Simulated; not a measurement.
# As4BrO6K, r2SCAN with spin-orbit coupling: a self-consistent calculation at fixed positions

Program: an electronic-structure code (development build), plane waves with its own PAW datasets. The cell matches entry 1528506 of the Crystallography Open Database, at 1.026 times its volume per atom.

## Input

Lengths are in Å, energies in eV and positions fractional. Keys for the starting density, mixing and convergence are left out.

```yaml
crystal:
  lattice:
    - [2.653066, 4.595242, 0.0]
    - [-2.653066, 4.595242, 0.0]
    - [0.0, 0.0, 9.04867]
  atoms:
    - { symbol: As, position: [0.3333, 0.3334, 0.208] }
    - { symbol: As, position: [0.6666, 0.6667, 0.208] }
    - { symbol: As, position: [0.3333, 0.3334, 0.792] }
    - { symbol: As, position: [0.6667, 0.6667, 0.792] }
    - { symbol: Br, position: [0.0, 0.0, 0.0] }
    - { symbol: O, position: [0.5, 0.5, 0.318] }
    - { symbol: O, position: [0.5, 0.0, 0.318] }
    - { symbol: O, position: [0.0, 0.5, 0.318] }
    - { symbol: O, position: [0.0, 0.5, 0.682] }
    - { symbol: O, position: [0.5, 0.0, 0.682] }
    - { symbol: O, position: [0.5, 0.5, 0.682] }
    - { symbol: K, position: [0.0, 0.0, 0.5] }
kpoints:
  mp_grid: { grid: [4, 4, 2], shift: [0.0, 0.0, 0.5] }
magnetization:
  noncollinear: true
  spin_orbit: true
scf:
  occupations: { method: fermi_dirac }
hamiltonian:
  pseudopotentials: { kind: paw_fr }
  xc: r2scan
basis:
  ecutwfc: 500
```

## Result

- Free energy: -27190.2897 eV per cell, -2265.8575 eV per atom (its zero depends on the PAW datasets)
- Energy extrapolated to zero smearing: -27190.2897 eV per cell
- Valence electrons: 112
- k-points at the start of the run: 10
- Spin: spinor wavefunctions, with every site's spin moment under 0.01 μB

Electrons near each atom are the smooth valence density's integral over a sphere (radii in Å: As 1.40, Br 1.40, O 0.95, K 1.40). The spheres may overlap, only waves up to 11 Å⁻¹ are summed, and the values aren't ionic charges.

| Atom | Electrons |
|---|---|
| As 1 | 14.88 |
| As 2 | 14.88 |
| As 3 | 14.88 |
| As 4 | 14.88 |
| Br 5 | 6.06 |
| O 6 | 5.77 |
| O 7 | 5.77 |
| O 8 | 5.77 |
| O 9 | 5.77 |
| O 10 | 5.77 |
| O 11 | 5.77 |
| K 12 | 7.75 |

Long-wave Fourier components of the smooth valence density, as its integral over the cell times exp(-iG·r), in electrons:

| h k l | d, Å | Re | Im |
|---|---|---|---|
| 0 0 1 | 9.049 | -1.61 | 0.00 |
| 0 1 0 | 4.595 | -23.4 | 0.01 |
| 1 1 0 | 4.595 | -23.4 | 0.00 |
| 1 0 0 | 4.595 | -23.4 | 0.00 |
| 0 0 2 | 4.524 | -50.6 | 0.00 |
| 0 1 1 | 4.097 | -3.76 | 0.00 |
| 0 1 -1 | 4.097 | -3.76 | 0.00 |
| 1 1 1 | 4.097 | -3.76 | 0.00 |
| 1 1 -1 | 4.097 | -3.75 | 0.01 |
| 1 0 1 | 4.097 | -3.76 | 0.00 |
| 1 0 -1 | 4.097 | -3.75 | -0.01 |
| 0 1 2 | 3.224 | 32.4 | -0.01 |
| 0 1 -2 | 3.224 | 32.4 | -0.01 |
| 1 1 2 | 3.224 | 32.4 | -0.01 |

This state isn't known to be the ground state.
